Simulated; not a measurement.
# Cu2SbZnSe4, PBEsol: a self-consistent calculation at fixed positions

Program: an electronic-structure code (development build), plane waves with its own PAW datasets. The cell is a known structure type with other elements put in, at an estimated volume. It was generated, and needn't be a real material.

## Input

Lengths are in Å, energies in eV and positions fractional. Keys for the starting density, mixing and convergence are left out.

```yaml
crystal:
  lattice:
    - [0.0, 5.665457, 0.0]
    - [5.665457, 0.0, 0.0]
    - [2.832729, 2.832729, -5.577008]
  atoms:
    - { symbol: Cu, position: [0.25, 0.75, 0.5] }
    - { symbol: Cu, position: [0.75, 0.25, 0.5] }
    - { symbol: Sb, position: [0.5, 0.5, 0.0] }
    - { symbol: Zn, position: [0.0, 0.0, 0.0] }
    - { symbol: Se, position: [0.3794, 0.3794, 0.7526] }
    - { symbol: Se, position: [0.6206, 0.132, 0.2474] }
    - { symbol: Se, position: [0.868, 0.868, 0.7526] }
    - { symbol: Se, position: [0.132, 0.6206, 0.2474] }
kpoints:
  mp_grid: { grid: [4, 4, 3], shift: [0.0, 0.0, 0.0] }
magnetization:
  spin_polarized: false
scf:
  occupations: { method: fermi_dirac }
  lower_state_search: "off"
hamiltonian:
  pseudopotentials: { kind: paw }
  xc: pbesol
basis:
  ecutwfc: 420
```

## Result

- Free energy: -44563.5614 eV per cell, -5570.4452 eV per atom (its zero depends on the PAW datasets)
- Energy extrapolated to zero smearing: -44563.5174 eV per cell
- Valence electrons: 129
- k-points at the start of the run: 17
- Spin: not polarised

Electrons near each atom are the smooth valence density's integral over a sphere (radii in Å: Cu 1.40, Sb 1.40, Zn 1.40, Se 1.40). The spheres may overlap, only waves up to 11 Å⁻¹ are summed, and the values aren't ionic charges.

| Atom | Electrons |
|---|---|
| Cu 1 | 18.50 |
| Cu 2 | 18.50 |
| Sb 3 | 13.44 |
| Zn 4 | 11.28 |
| Se 5 | 15.20 |
| Se 6 | 15.20 |
| Se 7 | 15.20 |
| Se 8 | 15.20 |

Long-wave Fourier components of the smooth valence density, as its integral over the cell times exp(-iG·r), in electrons:

| h k l | d, Å | Re | Im |
|---|---|---|---|
| 0 0 1 | 5.577 | -11.0 | 0.00 |
| 0 1 0 | 5.051 | -3.03 | 0.00 |
| 1 0 0 | 5.051 | -3.03 | 0.00 |
| 0 1 1 | 5.051 | -3.02 | 0.00 |
| 1 0 1 | 5.051 | -3.02 | 0.00 |
| 1 -1 0 | 4.006 | -12.1 | 0.00 |
| 1 1 1 | 4.006 | -12.1 | 0.00 |
| 1 -1 1 | 3.254 | 48.3 | 45.7 |
| 1 -1 -1 | 3.254 | 48.3 | -45.7 |
| 1 1 0 | 3.254 | 48.3 | 45.7 |
| 1 1 2 | 3.254 | 48.3 | -45.7 |
| 0 1 2 | 3.108 | 0.64 | 0.00 |
| 0 1 -1 | 3.108 | 0.64 | 0.00 |
| 1 0 2 | 3.108 | 0.64 | 0.00 |

This state isn't known to be the ground state.
